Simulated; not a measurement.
# Pt5OMn, a composed functional: a self-consistent calculation at fixed positions

Program: an electronic-structure code (development build), plane waves with its own PAW datasets. The cell is a known structure type with other elements put in, at an estimated volume. It was generated, and needn't be a real material.

## Input

Lengths are in Å, energies in eV and positions fractional. Keys for the starting density, mixing and convergence are left out.

```yaml
crystal:
  lattice:
    - [3.813249, 0.0, 0.0]
    - [0.0, 3.813249, 0.0]
    - [0.0, 0.0, 6.879815]
  atoms:
    - { symbol: Pt, position: [0.0, 0.5, 0.27938] }
    - { symbol: Pt, position: [0.5, 0.0, 0.27938] }
    - { symbol: Pt, position: [0.0, 0.5, 0.72062] }
    - { symbol: Pt, position: [0.5, 0.0, 0.72062] }
    - { symbol: Pt, position: [0.0, 0.0, 0.0] }
    - { symbol: O, position: [0.0, 0.0, 0.5] }
    - { symbol: Mn, position: [0.5, 0.5, 0.0] }
kpoints:
  mp_grid: { grid: [5, 5, 3], shift: [0.5, 0.5, 0.5] }
magnetization:
  spin_polarized: false
scf:
  occupations: { method: fermi_dirac }
  lower_state_search: "off"
hamiltonian:
  pseudopotentials: { kind: paw }
  xc: { exchange: { rpbe: 0.48, pbe: 0.52 }, correlation: vwn5 }
basis:
  ecutwfc: 420
```

## Result

- Free energy: -67607.9436 eV per cell, -9658.2777 eV per atom (its zero depends on the PAW datasets)
- Energy extrapolated to zero smearing: -67607.7401 eV per cell
- Valence electrons: 111
- k-points at the start of the run: 12
- Spin: not polarised

Electrons near each atom are the smooth valence density's integral over a sphere (radii in Å: Pt 1.40, O 0.95, Mn 1.40). The spheres may overlap, only waves up to 11 Å⁻¹ are summed, and the values aren't ionic charges.

| Atom | Electrons |
|---|---|
| Pt 1 | 17.07 |
| Pt 2 | 17.07 |
| Pt 3 | 17.07 |
| Pt 4 | 17.07 |
| Pt 5 | 17.23 |
| O 6 | 5.50 |
| Mn 7 | 14.63 |

Long-wave Fourier components of the smooth valence density, as its integral over the cell times exp(-iG·r), in electrons:

| h k l | d, Å | Re | Im |
|---|---|---|---|
| 0 0 1 | 6.880 | 12.5 | 0.00 |
| 0 1 0 | 3.813 | 6.10 | 0.00 |
| 1 0 0 | 3.813 | 6.10 | 0.00 |
| 0 0 2 | 3.440 | -17.3 | 0.00 |
| 0 1 1 | 3.335 | -3.81 | 0.00 |
| 0 1 -1 | 3.335 | -3.81 | 0.00 |
| 1 0 1 | 3.335 | -3.81 | 0.00 |
| 1 0 -1 | 3.335 | -3.81 | 0.00 |
| 1 1 0 | 2.696 | -15.5 | 0.00 |
| 1 -1 0 | 2.696 | -15.5 | 0.00 |
| 0 1 2 | 2.554 | 3.78 | 0.00 |
| 0 1 -2 | 2.554 | 3.78 | 0.00 |
| 1 0 2 | 2.554 | 3.78 | 0.00 |
| 1 0 -2 | 2.554 | 3.78 | 0.00 |

This state isn't known to be the ground state.
